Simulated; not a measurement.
# SrSn2Ag2, a composed functional: a self-consistent calculation at fixed positions

Program: an electronic-structure code (development build), plane waves with its own PAW datasets. The cell is strained, with displaced atoms. It was generated, and needn't be a real material.

## Input

Lengths are in Å, energies in eV and positions fractional. Keys for the starting density, mixing and convergence are left out.

```yaml
crystal:
  lattice:
    - [0.023972, 4.771038, 0.029126]
    - [4.78324, 0.023972, 0.036326]
    - [2.357985, 2.360926, -5.922867]
  atoms:
    - { symbol: Sr, position: [0.087186, 0.984979, 0.925305] }
    - { symbol: Sn, position: [0.461647, 0.376984, 0.233283] }
    - { symbol: Sn, position: [0.545043, 0.618091, 0.74784] }
    - { symbol: Ag, position: [0.795327, 0.28162, 0.437576] }
    - { symbol: Ag, position: [0.263956, 0.667893, 0.500715] }
kpoints:
  mp_grid: { grid: [4, 4, 3], shift: [0.0, 0.0, 0.0] }
magnetization:
  spin_polarized: false
scf:
  occupations: { method: fermi_dirac }
  lower_state_search: "off"
hamiltonian:
  pseudopotentials: { kind: paw }
  xc: { exchange: b88, correlation: pbe }
basis:
  ecutwfc: 420
```

## Result

- Free energy: -30863.6976 eV per cell, -6172.7395 eV per atom (its zero depends on the PAW datasets)
- Energy extrapolated to zero smearing: -30863.6569 eV per cell
- Valence electrons: 76
- k-points at the start of the run: 26
- Spin: not polarised

Electrons near each atom are the smooth valence density's integral over a sphere (radii in Å: Sr 1.40, Sn 1.40, Ag 1.40). The spheres may overlap, only waves up to 11 Å⁻¹ are summed, and the values aren't ionic charges.

| Atom | Electrons |
|---|---|
| Sr 1 | 8.02 |
| Sn 2 | 12.40 |
| Sn 3 | 12.38 |
| Ag 4 | 18.14 |
| Ag 5 | 18.20 |

Long-wave Fourier components of the smooth valence density, as its integral over the cell times exp(-iG·r), in electrons:

| h k l | d, Å | Re | Im |
|---|---|---|---|
| 0 0 1 | 5.955 | -24.6 | -2.79 |
| 0 1 0 | 4.462 | -19.7 | -1.33 |
| 1 0 0 | 4.447 | -11.9 | -3.57 |
| 0 1 1 | 4.415 | -5.10 | 4.06 |
| 1 0 1 | 4.410 | 3.23 | -0.77 |
| 1 1 1 | 3.394 | -5.21 | -3.48 |
| 1 -1 0 | 3.361 | -4.99 | 5.26 |
| 0 1 -1 | 3.078 | 28.8 | -2.69 |
| 1 0 -1 | 3.070 | -1.01 | -1.50 |
| 1 0 2 | 3.033 | 12.3 | 1.78 |
| 0 1 2 | 3.032 | 14.0 | 5.96 |
| 0 0 2 | 2.977 | 7.99 | 10.5 |
| 1 1 0 | 2.974 | 35.0 | -2.63 |
| 1 -1 1 | 2.930 | 19.4 | -4.27 |

This state isn't known to be the ground state.
